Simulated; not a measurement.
# Er4Co2Si4, r2SCAN: a self-consistent calculation at fixed positions

Program: an electronic-structure code (development build), plane waves with its own PAW datasets. The cell is a slab in vacuum. It was generated, and needn't be a real material.

## Input

Lengths are in Å, energies in eV and positions fractional. Keys for the starting density, mixing and convergence are left out.

```yaml
crystal:
  lattice:
    - [5.390388, 0.0, 0.0]
    - [-2.072904, -10.109904, 0.0]
    - [0.0, 0.0, 19.70785709]
  atoms:
    - { symbol: Er, position: [0.884569, 0.157444, 0.54966204] }
    - { symbol: Er, position: [0.441934, 0.566992, 0.49971593] }
    - { symbol: Co, position: [0.941406, 0.60834, 0.43993827] }
    - { symbol: Co, position: [0.03979, 0.33942, 0.43130006] }
    - { symbol: Si, position: [0.113787, 0.946214, 0.56869994] }
    - { symbol: Si, position: [0.221313, 0.802535, 0.5047102] }
    - { symbol: Si, position: [0.451875, 0.329507, 0.53368703] }
    - { symbol: Si, position: [0.90608, 0.425631, 0.523585] }
    - { symbol: Er, position: [0.289777, 0.069687, 0.46725215] }
    - { symbol: Er, position: [0.777375, 0.847921, 0.45014224] }
kpoints:
  mp_grid: { grid: [4, 2, 1], shift: [0.5, 0.0, 0.0] }
magnetization:
  spin_polarized: false
scf:
  occupations: { method: fermi_dirac }
hamiltonian:
  pseudopotentials: { kind: paw }
  xc: r2scan
efield:
  axis: 3
  dipole_correction: true
basis:
  ecutwfc: 500
```

## Result

- Free energy: -61197.1407 eV per cell, -6119.7141 eV per atom (its zero depends on the PAW datasets)
- Energy extrapolated to zero smearing: -61196.3217 eV per cell
- Valence electrons: 138
- k-points at the start of the run: 4
- Spin: not polarised

Electrons near each atom are the smooth valence density's integral over a sphere (radii in Å: Er 1.40, Co 1.39, Si 1.40). The spheres may overlap, only waves up to 11 Å⁻¹ are summed, and the values aren't ionic charges.

| Atom | Electrons |
|---|---|
| Er 1 | 20.02 |
| Er 2 | 20.06 |
| Co 3 | 16.37 |
| Co 4 | 16.30 |
| Si 5 | 3.57 |
| Si 6 | 3.56 |
| Si 7 | 3.23 |
| Si 8 | 3.40 |
| Er 9 | 20.17 |
| Er 10 | 20.04 |

Long-wave Fourier components of the smooth valence density, as its integral over the cell times exp(-iG·r), in electrons:

| h k l | d, Å | Re | Im |
|---|---|---|---|
| 0 0 1 | 19.708 | -130 | -14.6 |
| 0 1 0 | 10.110 | 1.36 | -4.46 |
| 0 0 2 | 9.854 | 109 | 26.8 |
| 0 1 1 | 8.995 | 5.68 | 8.77 |
| 0 1 -1 | 8.995 | -8.20 | -1.33 |
| 0 1 2 | 7.056 | -12.1 | -10.2 |
| 0 1 -2 | 7.056 | 14.0 | 6.83 |
| 0 0 3 | 6.569 | -79.9 | -34.7 |
| 0 1 3 | 5.508 | 17.2 | 8.16 |
| 0 1 -3 | 5.508 | -18.2 | -10.5 |
| 1 0 0 | 5.280 | 26.6 | 3.82 |
| 1 -1 0 | 5.122 | 16.8 | 16.4 |
| 1 0 1 | 5.101 | -23.6 | -9.41 |
| 1 0 -1 | 5.101 | -22.6 | 3.59 |

This state isn't known to be the ground state.
